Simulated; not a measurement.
# Ba2HOsO6, a composed functional +U: a self-consistent calculation at fixed positions

Program: an electronic-structure code (development build), plane waves with its own PAW datasets. The cell is a known structure type with other elements put in, at an estimated volume. It was generated, and needn't be a real material.

## Input

Lengths are in Å, energies in eV and positions fractional. Keys for the starting density, mixing and convergence are left out.

```yaml
crystal:
  lattice:
    - [0.0, 3.95691945, 3.95691945]
    - [3.95691945, 0.0, 3.95691945]
    - [3.95691945, 3.95691945, 0.0]
  atoms:
    - { symbol: Ba, position: [0.25, 0.25, 0.25] }
    - { symbol: Ba, position: [0.75, 0.75, 0.75] }
    - { symbol: H, position: [0.5, 0.5, 0.5] }
    - { symbol: Os, position: [0.0, 0.0, 0.0] }
    - { symbol: O, position: [0.767, 0.233, 0.233] }
    - { symbol: O, position: [0.233, 0.767, 0.233] }
    - { symbol: O, position: [0.233, 0.767, 0.767] }
    - { symbol: O, position: [0.767, 0.233, 0.767] }
    - { symbol: O, position: [0.233, 0.233, 0.767] }
    - { symbol: O, position: [0.767, 0.767, 0.233] }
kpoints:
  mp_grid: { grid: [4, 4, 4], shift: [0.0, 0.0, 0.0] }
magnetization:
  spin_polarized: false
scf:
  occupations: { method: fermi_dirac, width: 0.0175 }
  lower_state_search: "off"
hamiltonian:
  pseudopotentials: { kind: paw }
  xc: { exchange: b88, correlation: pbe }
  hubbard:
    projectors: all-electron-ortho-atomic
    sites: [{ species: Os, l: d, u_eff: 0.85 }]
basis:
  ecutwfc: 420
```

## Result

- Free energy: -26796.0051 eV per cell, -2679.6005 eV per atom (its zero depends on the PAW datasets)
- Energy extrapolated to zero smearing: -26796.0019 eV per cell
- Valence electrons: 73
- k-points at the start of the run: 8
- Spin: not polarised

Electrons near each atom are the smooth valence density's integral over a sphere (radii in Å: Ba 1.40, H 0.66, Os 1.40, O 0.95). The spheres may overlap, only waves up to 11 Å⁻¹ are summed, and the values aren't ionic charges.

| Atom | Electrons |
|---|---|
| Ba 1 | 7.44 |
| Ba 2 | 7.44 |
| H 3 | 0.30 |
| Os 4 | 16.71 |
| O 5 | 5.72 |
| O 6 | 5.72 |
| O 7 | 5.72 |
| O 8 | 5.72 |
| O 9 | 5.72 |
| O 10 | 5.72 |

Eigenvalues of the Hubbard occupation matrices (for one spin):

- Os 4 5d: 0.50 0.50 0.61 0.61 0.61

Long-wave Fourier components of the smooth valence density, as its integral over the cell times exp(-iG·r), in electrons:

| h k l | d, Å | Re | Im |
|---|---|---|---|
| 0 1 0 | 4.569 | 14.6 | 0.00 |
| 1 0 0 | 4.569 | 14.6 | 0.00 |
| 1 1 1 | 4.569 | 14.6 | 0.00 |
| 0 0 1 | 4.569 | 14.6 | 0.00 |
| 1 1 0 | 3.957 | 11.7 | 0.00 |
| 0 1 1 | 3.957 | 11.7 | 0.00 |
| 1 0 1 | 3.957 | 11.7 | 0.00 |
| 1 2 1 | 2.798 | 6.39 | 0.00 |
| 1 -1 0 | 2.798 | 6.39 | 0.00 |
| 2 1 1 | 2.798 | 6.39 | 0.00 |
| 0 1 -1 | 2.798 | 6.39 | 0.00 |
| 1 0 -1 | 2.798 | 6.39 | 0.00 |
| 1 1 2 | 2.798 | 6.39 | 0.00 |
| 0 2 1 | 2.386 | 5.65 | 0.00 |

This state isn't known to be the ground state.
